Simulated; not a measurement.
# K2YbAlF6, r2SCAN: a self-consistent calculation at fixed positions

Program: an electronic-structure code (development build), plane waves with its own PAW datasets. The cell is a known structure type with other elements put in, at an estimated volume. It was generated, and needn't be a real material.

## Input

Lengths are in Å, energies in eV and positions fractional. Keys for the starting density, mixing and convergence are left out.

```yaml
crystal:
  lattice:
    - [0.0, 3.997213, 3.997213]
    - [3.997213, 0.0, 3.997213]
    - [3.997213, 3.997213, 0.0]
  atoms:
    - { symbol: K, position: [0.25, 0.25, 0.25] }
    - { symbol: K, position: [0.75, 0.75, 0.75] }
    - { symbol: Yb, position: [0.5, 0.5, 0.5] }
    - { symbol: Al, position: [0.0, 0.0, 0.0] }
    - { symbol: F, position: [0.7689, 0.2311, 0.2311] }
    - { symbol: F, position: [0.2311, 0.7689, 0.2311] }
    - { symbol: F, position: [0.2311, 0.7689, 0.7689] }
    - { symbol: F, position: [0.7689, 0.2311, 0.7689] }
    - { symbol: F, position: [0.2311, 0.2311, 0.7689] }
    - { symbol: F, position: [0.7689, 0.7689, 0.2311] }
kpoints:
  mp_grid: { grid: [4, 4, 4], shift: [0.0, 0.0, 0.0] }
magnetization:
  spin_polarized: false
scf:
  occupations: { method: gaussian, width: 0.0107 }
  lower_state_search: standard
hamiltonian:
  pseudopotentials: { kind: paw }
  xc: r2scan
basis:
  ecutwfc: 500
```

## Result

- Free energy: -22302.8542 eV per cell, -2230.2854 eV per atom (its zero depends on the PAW datasets)
- Energy extrapolated to zero smearing: -22302.8534 eV per cell
- Valence electrons: 87
- k-points at the start of the run: 8
- Spin: not polarised

Electrons near each atom are the smooth valence density's integral over a sphere (radii in Å: K 1.40, Yb 1.40, Al 1.40, F 0.96). The spheres may overlap, only waves up to 11 Å⁻¹ are summed, and the values aren't ionic charges.

| Atom | Electrons |
|---|---|
| K 1 | 7.92 |
| K 2 | 7.92 |
| Yb 3 | 22.62 |
| Al 4 | 4.11 |
| F 5 | 6.82 |
| F 6 | 6.82 |
| F 7 | 6.82 |
| F 8 | 6.82 |
| F 9 | 6.82 |
| F 10 | 6.82 |

Long-wave Fourier components of the smooth valence density, as its integral over the cell times exp(-iG·r), in electrons:

| h k l | d, Å | Re | Im |
|---|---|---|---|
| 0 1 0 | 4.616 | -14.2 | 0.00 |
| 1 0 0 | 4.616 | -14.2 | 0.00 |
| 0 0 1 | 4.616 | -14.2 | 0.00 |
| 1 1 1 | 4.616 | -14.2 | 0.00 |
| 1 1 0 | 3.997 | 20.2 | 0.00 |
| 0 1 1 | 3.997 | 20.2 | 0.00 |
| 1 0 1 | 3.997 | 20.2 | 0.00 |
| 1 -1 0 | 2.826 | 15.8 | 0.00 |
| 0 1 -1 | 2.826 | 15.8 | 0.00 |
| 1 0 -1 | 2.826 | 15.8 | 0.00 |
| 1 2 1 | 2.826 | 15.8 | 0.00 |
| 2 1 1 | 2.826 | 15.8 | 0.00 |
| 1 1 2 | 2.826 | 15.8 | 0.00 |
| 1 2 0 | 2.410 | -15.4 | 0.00 |

This state isn't known to be the ground state.
